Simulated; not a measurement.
# AgLi2In, r2SCAN: a self-consistent calculation at fixed positions

Program: an electronic-structure code (development build), plane waves with its own PAW datasets. The cell is a known structure type with other elements put in, at an estimated volume. It was generated, and needn't be a real material.

## Input

Lengths are in Å, energies in eV and positions fractional. Keys for the starting density, mixing and convergence are left out.

```yaml
crystal:
  lattice:
    - [0.0, 3.279914, 3.279914]
    - [3.279914, 0.0, 3.279914]
    - [3.279914, 3.279914, 0.0]
  atoms:
    - { symbol: Ag, position: [0.75, 0.75, 0.75] }
    - { symbol: Li, position: [0.25, 0.25, 0.25] }
    - { symbol: In, position: [0.0, 0.0, 0.0] }
    - { symbol: Li, position: [0.5, 0.5, 0.5] }
kpoints:
  mp_grid: { grid: [5, 5, 5], shift: [0.0, 0.0, 0.0] }
magnetization:
  spin_polarized: false
scf:
  occupations: { method: gaussian, width: 0.0293 }
  lower_state_search: "off"
hamiltonian:
  pseudopotentials: { kind: paw }
  xc: r2scan
basis:
  ecutwfc: 500
```

## Result

- Free energy: -13627.2412 eV per cell, -3406.8103 eV per atom (its zero depends on the PAW datasets)
- Energy extrapolated to zero smearing: -13627.2390 eV per cell
- Valence electrons: 38
- k-points at the start of the run: 10
- Spin: not polarised

Electrons near each atom are the smooth valence density's integral over a sphere (radii in Å: Ag 1.40, Li 1.40, In 1.40). The spheres may overlap, only waves up to 11 Å⁻¹ are summed, and the values aren't ionic charges.

| Atom | Electrons |
|---|---|
| Ag 1 | 18.12 |
| Li 2 | 2.68 |
| In 3 | 11.51 |
| Li 4 | 2.65 |

Long-wave Fourier components of the smooth valence density, as its integral over the cell times exp(-iG·r), in electrons:

| h k l | d, Å | Re | Im |
|---|---|---|---|
| 1 1 1 | 3.787 | 6.94 | -12.5 |
| 0 1 0 | 3.787 | 6.94 | 12.5 |
| 1 0 0 | 3.787 | 6.94 | 12.5 |
| 0 0 1 | 3.787 | 6.94 | 12.5 |
| 0 1 1 | 3.280 | -5.28 | 0.00 |
| 1 0 1 | 3.280 | -5.28 | 0.00 |
| 1 1 0 | 3.280 | -5.28 | 0.00 |
| 1 1 2 | 2.319 | 18.9 | 0.00 |
| 1 2 1 | 2.319 | 18.9 | 0.00 |
| 1 -1 0 | 2.319 | 18.9 | 0.00 |
| 2 1 1 | 2.319 | 18.9 | 0.00 |
| 0 1 -1 | 2.319 | 18.9 | 0.00 |
| 1 0 -1 | 2.319 | 18.9 | 0.00 |
| 1 2 2 | 1.978 | 3.17 | 6.71 |

This state isn't known to be the ground state.
